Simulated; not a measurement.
# MoKRb2F6, r2SCAN: a self-consistent calculation at fixed positions

Program: an electronic-structure code (development build), plane waves with its own PAW datasets. The cell is disordered. It was generated, and needn't be a real material.

## Input

Lengths are in Å, energies in eV and positions fractional. Keys for the starting density, mixing and convergence are left out.

```yaml
crystal:
  lattice:
    - [5.322471, 0.986234, -0.891035]
    - [-1.752191, 5.465497, 0.028151]
    - [0.517569, -0.725003, 5.75377]
  atoms:
    - { symbol: Mo, position: [0.601711, 0.764705, 0.11919] }
    - { symbol: K, position: [0.144031, 0.918514, 0.318083] }
    - { symbol: Rb, position: [0.841665, 0.183768, 0.856863] }
    - { symbol: Rb, position: [0.356242, 0.48323, 0.619604] }
    - { symbol: F, position: [0.814295, 0.524903, 0.302413] }
    - { symbol: F, position: [0.78127, 0.720356, 0.796479] }
    - { symbol: F, position: [0.081492, 0.465298, 0.223093] }
    - { symbol: F, position: [0.059639, 0.700908, 0.901466] }
    - { symbol: F, position: [0.609656, 0.062258, 0.428206] }
    - { symbol: F, position: [0.806563, 0.73261, 0.524801] }
kpoints:
  mp_grid: { grid: [4, 3, 3], shift: [0.5, 0.0, 0.5] }
magnetization:
  spin_polarized: false
scf:
  occupations: { method: cold, width: 0.2179 }
  lower_state_search: "off"
hamiltonian:
  pseudopotentials: { kind: paw }
  xc: r2scan
basis:
  ecutwfc: 500
```

## Result

- Free energy: -17912.3809 eV per cell, -1791.2381 eV per atom (its zero depends on the PAW datasets)
- Energy extrapolated to zero smearing: -17912.3841 eV per cell
- Valence electrons: 83
- k-points at the start of the run: 18
- Spin: not polarised

Electrons near each atom are the smooth valence density's integral over a sphere (radii in Å: Mo 1.40, K 1.40, Rb 1.40, F 0.96). The spheres may overlap, only waves up to 11 Å⁻¹ are summed, and the values aren't ionic charges.

| Atom | Electrons |
|---|---|
| Mo 1 | 12.27 |
| K 2 | 7.93 |
| Rb 3 | 7.51 |
| Rb 4 | 7.52 |
| F 5 | 6.74 |
| F 6 | 6.80 |
| F 7 | 6.73 |
| F 8 | 6.73 |
| F 9 | 6.70 |
| F 10 | 6.79 |

Long-wave Fourier components of the smooth valence density, as its integral over the cell times exp(-iG·r), in electrons:

| h k l | d, Å | Re | Im |
|---|---|---|---|
| 0 0 1 | 5.725 | -1.50 | -9.03 |
| 0 1 0 | 5.625 | -7.54 | 24.4 |
| 1 0 0 | 5.405 | 7.82 | 18.5 |
| 0 1 -1 | 4.365 | -4.02 | 6.36 |
| 1 -1 0 | 4.206 | 2.11 | 1.56 |
| 1 0 -1 | 4.181 | 7.21 | -0.37 |
| 0 1 1 | 3.734 | -0.17 | 4.65 |
| 1 0 1 | 3.720 | 2.05 | 1.29 |
| 1 1 0 | 3.648 | -15.6 | 4.41 |
| 1 -1 1 | 3.431 | -4.22 | 15.3 |
| 1 1 -1 | 3.362 | 14.2 | -14.7 |
| 1 -1 -1 | 3.349 | -1.83 | -1.18 |
| 0 0 2 | 2.862 | -6.67 | 8.16 |
| 1 1 1 | 2.854 | -9.35 | 1.36 |

This state isn't known to be the ground state.
